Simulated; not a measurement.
# Pd3Pu, PBE: a self-consistent calculation at fixed positions

Program: an electronic-structure code (development build), plane waves with its own PAW datasets. The cell matches entry 1522321 of the Crystallography Open Database, at 1.043 times its volume per atom.

## Input

Lengths are in Å, energies in eV and positions fractional. Keys for the starting density, mixing and convergence are left out.

```yaml
crystal:
  lattice:
    - [4.134848, 0.0, 0.0]
    - [0.0, 4.134848, 0.0]
    - [0.0, 0.0, 4.134848]
  atoms:
    - { symbol: Pd, position: [0.0, 0.5, 0.5] }
    - { symbol: Pd, position: [0.5, 0.0, 0.5] }
    - { symbol: Pd, position: [0.5, 0.5, 0.0] }
    - { symbol: Pu, position: [0.0, 0.0, 0.0] }
kpoints:
  mp_grid: { grid: [4, 4, 4], shift: [0.0, 0.0, 0.0] }
magnetization:
  spin_polarized: false
scf:
  occupations: { method: fermi_dirac }
  lower_state_search: "off"
hamiltonian:
  pseudopotentials: { kind: paw }
  xc: pbe
basis:
  ecutwfc: 420
```

## Result

- Free energy: -35990.7537 eV per cell, -8997.6884 eV per atom (its zero depends on the PAW datasets)
- Energy extrapolated to zero smearing: -35990.4268 eV per cell
- Valence electrons: 70
- k-points at the start of the run: 10
- Spin: not polarised

Electrons near each atom are the smooth valence density's integral over a sphere (radii in Å: Pd 1.40, Pu 1.40). The spheres may overlap, only waves up to 11 Å⁻¹ are summed, and the values aren't ionic charges.

| Atom | Electrons |
|---|---|
| Pd 1 | 17.33 |
| Pd 2 | 17.33 |
| Pd 3 | 17.33 |
| Pu 4 | 13.33 |

Long-wave Fourier components of the smooth valence density, as the integral over the cell of the density times exp(-iG·r), in electrons:

| h k l | d, Å | Re | Im |
|---|---|---|---|
| 0 0 1 | 4.135 | -3.87 | 0.00 |
| 0 1 0 | 4.135 | -3.87 | 0.00 |
| 1 0 0 | 4.135 | -3.87 | 0.00 |
| 0 1 1 | 2.924 | -4.27 | 0.00 |
| 0 1 -1 | 2.924 | -4.27 | 0.00 |
| 1 0 1 | 2.924 | -4.27 | 0.00 |
| 1 0 -1 | 2.924 | -4.27 | 0.00 |
| 1 1 0 | 2.924 | -4.27 | 0.00 |
| 1 -1 0 | 2.924 | -4.27 | 0.00 |
| 1 1 1 | 2.387 | 33.1 | 0.00 |
| 1 1 -1 | 2.387 | 33.1 | 0.00 |
| 1 -1 1 | 2.387 | 33.1 | 0.00 |
| 1 -1 -1 | 2.387 | 33.1 | 0.00 |
| 0 0 2 | 2.067 | 27.0 | 0.00 |

This state isn't known to be the ground state.
